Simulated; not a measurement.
# B2SmCo2, a composed functional: a self-consistent calculation at fixed positions

Program: an electronic-structure code (development build), plane waves with its own PAW datasets. The cell is a known structure type with other elements put in, at an estimated volume. It was generated, and needn't be a real material.

## Input

Lengths are in Å, energies in eV and positions fractional. Keys for the starting density, mixing and convergence are left out.

```yaml
crystal:
  lattice:
    - [0.0, 3.58665849, 0.0]
    - [3.58665849, 0.0, 0.0]
    - [1.79332924, 1.79332924, -4.63432709]
  atoms:
    - { symbol: B, position: [0.375, 0.375, 0.25] }
    - { symbol: B, position: [0.625, 0.625, 0.75] }
    - { symbol: Sm, position: [0.0, 0.0, 0.0] }
    - { symbol: Co, position: [0.75, 0.25, 0.5] }
    - { symbol: Co, position: [0.25, 0.75, 0.5] }
kpoints:
  mp_grid: { grid: [5, 5, 4], shift: [0.0, 0.0, 0.0] }
magnetization:
  spin_polarized: false
scf:
  occupations: { method: gaussian, width: 0.0638 }
  lower_state_search: "off"
hamiltonian:
  pseudopotentials: { kind: paw }
  xc: { exchange: { rpw86: 0.23, pbe: 0.77 }, correlation: lda }
basis:
  ecutwfc: 420
```

## Result

- Free energy: -18970.2617 eV per cell, -3794.0523 eV per atom (its zero depends on the PAW datasets)
- Energy extrapolated to zero smearing: -18970.2539 eV per cell
- Valence electrons: 56
- k-points at the start of the run: 33
- Spin: not polarised

Electrons near each atom are the smooth valence density's integral over a sphere (radii in Å: B 1.15, Sm 1.40, Co 1.39). The spheres may overlap, only waves up to 11 Å⁻¹ are summed, and the values aren't ionic charges.

| Atom | Electrons |
|---|---|
| B 1 | 2.87 |
| B 2 | 2.87 |
| Sm 3 | 13.88 |
| Co 4 | 17.23 |
| Co 5 | 17.23 |

Long-wave Fourier components of the smooth valence density, as its integral over the cell times exp(-iG·r), in electrons:

| h k l | d, Å | Re | Im |
|---|---|---|---|
| 0 0 1 | 4.634 | -17.8 | 0.00 |
| 0 1 1 | 3.345 | 7.27 | 0.00 |
| 1 0 1 | 3.345 | 7.27 | 0.00 |
| 0 1 0 | 3.345 | 7.27 | 0.00 |
| 1 0 0 | 3.345 | 7.27 | 0.00 |
| 1 1 1 | 2.536 | -13.7 | 0.00 |
| 1 -1 0 | 2.536 | -13.7 | 0.00 |
| 0 1 2 | 2.341 | 7.71 | 0.00 |
| 0 1 -1 | 2.341 | 7.71 | 0.00 |
| 1 0 2 | 2.341 | 7.71 | 0.00 |
| 1 0 -1 | 2.341 | 7.71 | 0.00 |
| 0 0 2 | 2.317 | 26.1 | 0.00 |
| 1 1 0 | 2.225 | 26.9 | 0.00 |
| 1 1 2 | 2.225 | 26.9 | 0.00 |

A later search on this cell and these settings reached a state 6.6 meV per atom lower, so the state above isn't the ground state.
